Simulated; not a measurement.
# Sc2F2S2La2, a composed functional: a self-consistent calculation at fixed positions

Program: an electronic-structure code (development build), plane waves with its own PAW datasets. The cell is a known structure type with other elements put in, at an estimated volume. It was generated, and needn't be a real material.

## Input

Lengths are in Å, energies in eV and positions fractional. Keys for the starting density, mixing and convergence are left out.

```yaml
crystal:
  lattice:
    - [4.186746, 0.0, 0.0]
    - [0.0, 4.186746, 0.0]
    - [0.0, 0.0, 9.344197]
  atoms:
    - { symbol: Sc, position: [0.75, 0.25, 0.5] }
    - { symbol: Sc, position: [0.25, 0.75, 0.5] }
    - { symbol: F, position: [0.75, 0.25, 0.0] }
    - { symbol: F, position: [0.25, 0.75, 0.0] }
    - { symbol: S, position: [0.25, 0.25, 0.6929] }
    - { symbol: S, position: [0.75, 0.75, 0.3071] }
    - { symbol: La, position: [0.25, 0.25, 0.1356] }
    - { symbol: La, position: [0.75, 0.75, 0.8644] }
kpoints:
  mp_grid: { grid: [3, 3, 1], shift: [0, 0, 0] }
magnetization:
  spin_polarized: false
scf:
  occupations: { method: fermi_dirac }
hamiltonian:
  pseudopotentials: { kind: paw }
  xc: { preset: r2scan0, exx: 0.178 }
basis:
  ecutwfc: 500
```

## Result

The hybrid ran on the mesh above. Its free energy and density were then corrected to a 4×4×2 mesh, by adding the change that an r2SCAN run showed between the two meshes.

- Free energy: -20251.7304 eV per cell, -2531.4663 eV per atom (its zero depends on the PAW datasets)
- Valence electrons: 70
- k-points at the start of the run: 3
- Spin: not polarised

Electrons near each atom are the smooth valence density's integral over a sphere (radii in Å: Sc 1.40, F 0.96, S 1.32, La 1.40). The spheres may overlap, only waves up to 11 Å⁻¹ are summed, and the values aren't ionic charges.

| Atom | Electrons |
|---|---|
| Sc 1 | 9.58 |
| Sc 2 | 9.58 |
| F 3 | 6.81 |
| F 4 | 6.81 |
| S 5 | 5.35 |
| S 6 | 5.35 |
| La 7 | 8.14 |
| La 8 | 8.14 |

Long-wave Fourier components of the smooth valence density, as its integral over the cell times exp(-iG·r), in electrons:

| h k l | d, Å | Re | Im |
|---|---|---|---|
| 0 0 1 | 9.344 | 1.79 | 0.00 |
| 0 0 2 | 4.672 | 21.1 | 0.00 |
| 0 1 1 | 3.821 | -1.63 | 0.00 |
| 0 1 -1 | 3.821 | 1.63 | 0.00 |
| 1 0 1 | 3.821 | -1.63 | 0.00 |
| 1 0 -1 | 3.821 | 1.63 | 0.00 |
| 0 1 2 | 3.118 | -11.7 | 0.00 |
| 0 1 -2 | 3.118 | 11.7 | 0.00 |
| 1 0 2 | 3.118 | -11.7 | 0.00 |
| 1 0 -2 | 3.118 | 11.7 | 0.00 |
| 0 0 3 | 3.115 | -3.98 | 0.00 |
| 1 1 0 | 2.961 | 9.97 | 0.00 |
| 1 -1 0 | 2.961 | -9.97 | 0.00 |
| 1 1 1 | 2.822 | -4.28 | 0.00 |

This state isn't known to be the ground state.
